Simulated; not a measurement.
# InPd2, a composed functional: a self-consistent calculation at fixed positions

Program: an electronic-structure code (development build), plane waves with its own PAW datasets. The cell is a crystal's, with a point defect. It was generated, and needn't be a real material.

## Input

Lengths are in Å, energies in eV and positions fractional. Keys for the starting density, mixing and convergence are left out.

```yaml
crystal:
  lattice:
    - [-0.001138, 3.45664, 3.371781]
    - [3.505949, -0.138833, 3.509476]
    - [3.341786, 3.430172, 0.02533]
  atoms:
    - { symbol: In, position: [0.061088, 0.036367, 0.894141] }
    - { symbol: Pd, position: [0.243229, 0.247199, 0.163215] }
    - { symbol: Pd, position: [0.690712, 0.727852, 0.698312] }
kpoints:
  mp_grid: { grid: [5, 4, 5], shift: [0.0, 0.0, 0.0] }
magnetization:
  spin_polarized: false
scf:
  occupations: { method: fermi_dirac }
  lower_state_search: "off"
hamiltonian:
  pseudopotentials: { kind: paw }
  xc:
    exchange: { pbe: { weight: 1.0, kappa: 1.21, mu: 0.2548 } }
    correlation: pbe
basis:
  ecutwfc: 420
```

## Result

- Free energy: -19645.2126 eV per cell, -6548.4042 eV per atom (its zero depends on the PAW datasets)
- Energy extrapolated to zero smearing: -19645.1892 eV per cell
- Valence electrons: 49
- k-points at the start of the run: 51
- Spin: not polarised

Electrons near each atom are the smooth valence density's integral over a sphere (radii in Å: In 1.40, Pd 1.40). The spheres may overlap, only waves up to 11 Å⁻¹ are summed, and the values aren't ionic charges.

| Atom | Electrons |
|---|---|
| In 1 | 11.41 |
| Pd 2 | 17.02 |
| Pd 3 | 17.04 |

Long-wave Fourier components of the smooth valence density, as its integral over the cell times exp(-iG·r), in electrons:

| h k l | d, Å | Re | Im |
|---|---|---|---|
| 0 1 0 | 4.159 | 7.47 | -2.27 |
| 1 1 1 | 3.945 | 11.5 | 2.57 |
| 1 0 0 | 3.942 | 3.95 | -4.38 |
| 0 0 1 | 3.902 | 9.90 | 6.88 |
| 1 0 1 | 3.509 | -12.6 | -13.2 |
| 1 1 0 | 3.424 | -17.1 | -11.9 |
| 0 1 1 | 3.419 | -14.7 | -9.01 |
| 1 -1 0 | 2.507 | 25.8 | 1.59 |
| 0 1 -1 | 2.489 | 22.1 | -11.7 |
| 1 2 1 | 2.477 | 19.6 | 12.7 |
| 2 1 1 | 2.414 | 16.6 | 12.7 |
| 1 1 2 | 2.394 | 12.1 | 21.2 |
| 1 0 -1 | 2.365 | 20.4 | -9.15 |
| 1 -1 1 | 2.162 | 4.68 | 2.58 |

This state isn't known to be the ground state.
